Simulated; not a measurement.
# Ge2Ag2Ba, PBE with spin-orbit coupling: a self-consistent calculation at fixed positions

Program: an electronic-structure code (development build), plane waves with its own PAW datasets. The cell matches entry 7209360 of the Crystallography Open Database, at 0.975 times its volume per atom.

## Input

Lengths are in Å, energies in eV and positions fractional. Keys for the starting density, mixing and convergence are left out.

```yaml
crystal:
  lattice:
    - [-2.27102253, 2.27102253, 5.30070542]
    - [2.27102253, -2.27102253, 5.30070542]
    - [2.27102253, 2.27102253, -5.30070542]
  atoms:
    - { symbol: Ge, position: [0.38, 0.38, 0.0] }
    - { symbol: Ge, position: [0.62, 0.62, 0.0] }
    - { symbol: Ag, position: [0.75, 0.25, 0.5] }
    - { symbol: Ag, position: [0.25, 0.75, 0.5] }
    - { symbol: Ba, position: [0.0, 0.0, 0.0] }
kpoints:
  mp_grid: { grid: [4, 4, 6], shift: [0.5, 0.5, 0.5] }
magnetization:
  noncollinear: true
  spin_orbit: true
scf:
  occupations: { method: methfessel_paxton, width: 0.0613 }
hamiltonian:
  pseudopotentials: { kind: paw_fr }
  xc: pbe
basis:
  ecutwfc: 420
```

## Result

- Free energy: -29731.8945 eV per cell, -5946.3789 eV per atom (its zero depends on the PAW datasets)
- Energy extrapolated to zero smearing: -29731.8942 eV per cell
- Valence electrons: 76
- k-points at the start of the run: 30
- Spin: spinor wavefunctions, with every site's spin moment under 0.01 μB

Electrons near each atom are the smooth valence density's integral over a sphere (radii in Å: Ge 1.40, Ag 1.40, Ba 1.40). The spheres may overlap, only waves up to 11 Å⁻¹ are summed, and the values aren't ionic charges.

| Atom | Electrons |
|---|---|
| Ge 1 | 13.00 |
| Ge 2 | 13.00 |
| Ag 3 | 18.17 |
| Ag 4 | 18.17 |
| Ba 5 | 7.39 |

Long-wave Fourier components of the smooth valence density, as its integral over the cell times exp(-iG·r), in electrons:

| h k l | d, Å | Re | Im |
|---|---|---|---|
| 1 1 -1 | 5.301 | -24.6 | 0.00 |
| 0 1 0 | 4.175 | -11.0 | 0.00 |
| 0 1 -1 | 4.175 | -11.0 | 0.00 |
| 1 0 0 | 4.175 | -11.0 | 0.00 |
| 1 0 -1 | 4.175 | -11.0 | 0.00 |
| 0 0 1 | 3.212 | -2.57 | 0.00 |
| 1 -1 0 | 3.212 | -2.57 | 0.00 |
| 1 2 -2 | 2.789 | 14.7 | 0.00 |
| 1 2 -1 | 2.789 | 14.7 | 0.00 |
| 2 1 -2 | 2.789 | 14.7 | 0.00 |
| 2 1 -1 | 2.789 | 14.7 | 0.00 |
| 0 2 -1 | 2.747 | 27.5 | 0.00 |
| 1 1 0 | 2.747 | 27.5 | 0.00 |
| 1 1 -2 | 2.747 | 27.5 | 0.00 |

This state isn't known to be the ground state.
